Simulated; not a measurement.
# PrSi2OsN, PBEsol +U with spin-orbit coupling: a self-consistent calculation at fixed positions

Program: an electronic-structure code (development build), plane waves with its own PAW datasets. The cell is a crystal's, with a point defect. It was generated, and needn't be a real material.

## Input

Lengths are in Å, energies in eV and positions fractional. Keys for the starting density, mixing and convergence are left out.

```yaml
crystal:
  lattice:
    - [0.037627, 4.152432, 0.028047]
    - [4.113278, 0.037627, 0.071988]
    - [1.989945, 2.061716, -4.895128]
  atoms:
    - { symbol: Pr, position: [0.02157, 0.033733, 0.001292] }
    - { symbol: Si, position: [0.377905, 0.372744, 0.283848] }
    - { symbol: Si, position: [0.620206, 0.582509, 0.743463] }
    - { symbol: Os, position: [0.745666, 0.230664, 0.510261] }
    - { symbol: "N", position: [0.254628, 0.739735, 0.480459] }
kpoints:
  mp_grid: { grid: [5, 5, 4], shift: [0.0, 0.5, 0.0] }
magnetization:
  noncollinear: true
  spin_orbit: true
scf:
  occupations: { method: fermi_dirac }
hamiltonian:
  pseudopotentials: { kind: paw_fr }
  xc: pbesol
  hubbard:
    projectors: all-electron-ortho-atomic
    sites: [{ species: Pr, l: f, u_eff: 2.71 }]
basis:
  ecutwfc: 420
```

## Result

- Free energy: -19746.6680 eV per cell, -3949.3336 eV per atom (its zero depends on the PAW datasets)
- Energy extrapolated to zero smearing: -19746.6196 eV per cell
- Valence electrons: 42
- k-points at the start of the run: 51
- Spin: spinor wavefunctions, with every site's spin moment under 0.01 μB

Electrons near each atom are the smooth valence density's integral over a sphere (radii in Å: Pr 1.40, Si 1.40, Os 1.40, N 1.02). The spheres may overlap, only waves up to 11 Å⁻¹ are summed, and the values aren't ionic charges.

| Atom | Electrons |
|---|---|
| Pr 1 | 10.42 |
| Si 2 | 3.71 |
| Si 3 | 3.69 |
| Os 4 | 15.21 |
| N 5 | 4.44 |

Eigenvalues of the Hubbard occupation matrices (spin and orbital together):

- Pr 1 4f: 0.01 0.01 0.01 0.01 0.01 0.01 0.01 0.01 0.02 0.02 0.03 0.03 0.98 0.98

Long-wave Fourier components of the smooth valence density, as its integral over the cell times exp(-iG·r), in electrons:

| h k l | d, Å | Re | Im |
|---|---|---|---|
| 0 0 1 | 4.943 | -8.60 | 0.31 |
| 1 0 0 | 3.846 | 4.33 | 6.37 |
| 0 1 0 | 3.843 | 5.57 | -9.37 |
| 1 0 1 | 3.810 | 4.48 | -8.29 |
| 0 1 1 | 3.750 | 5.45 | 5.60 |
| 1 1 1 | 2.948 | -5.20 | -3.02 |
| 1 -1 0 | 2.895 | -4.89 | 1.20 |
| 0 1 -1 | 2.616 | 3.68 | 3.93 |
| 1 0 -1 | 2.598 | 6.50 | -5.17 |
| 1 1 0 | 2.570 | 14.6 | -0.22 |
| 1 0 2 | 2.565 | 6.63 | 3.78 |
| 0 1 2 | 2.529 | 4.16 | -5.59 |
| 1 -1 1 | 2.515 | 14.2 | -0.73 |
| 1 1 2 | 2.494 | 13.3 | -0.55 |

A later search on this cell and these settings reached a lower state, so the state above isn't the ground state. An open f shell has many self-consistent states, and a run often ends in a higher one.
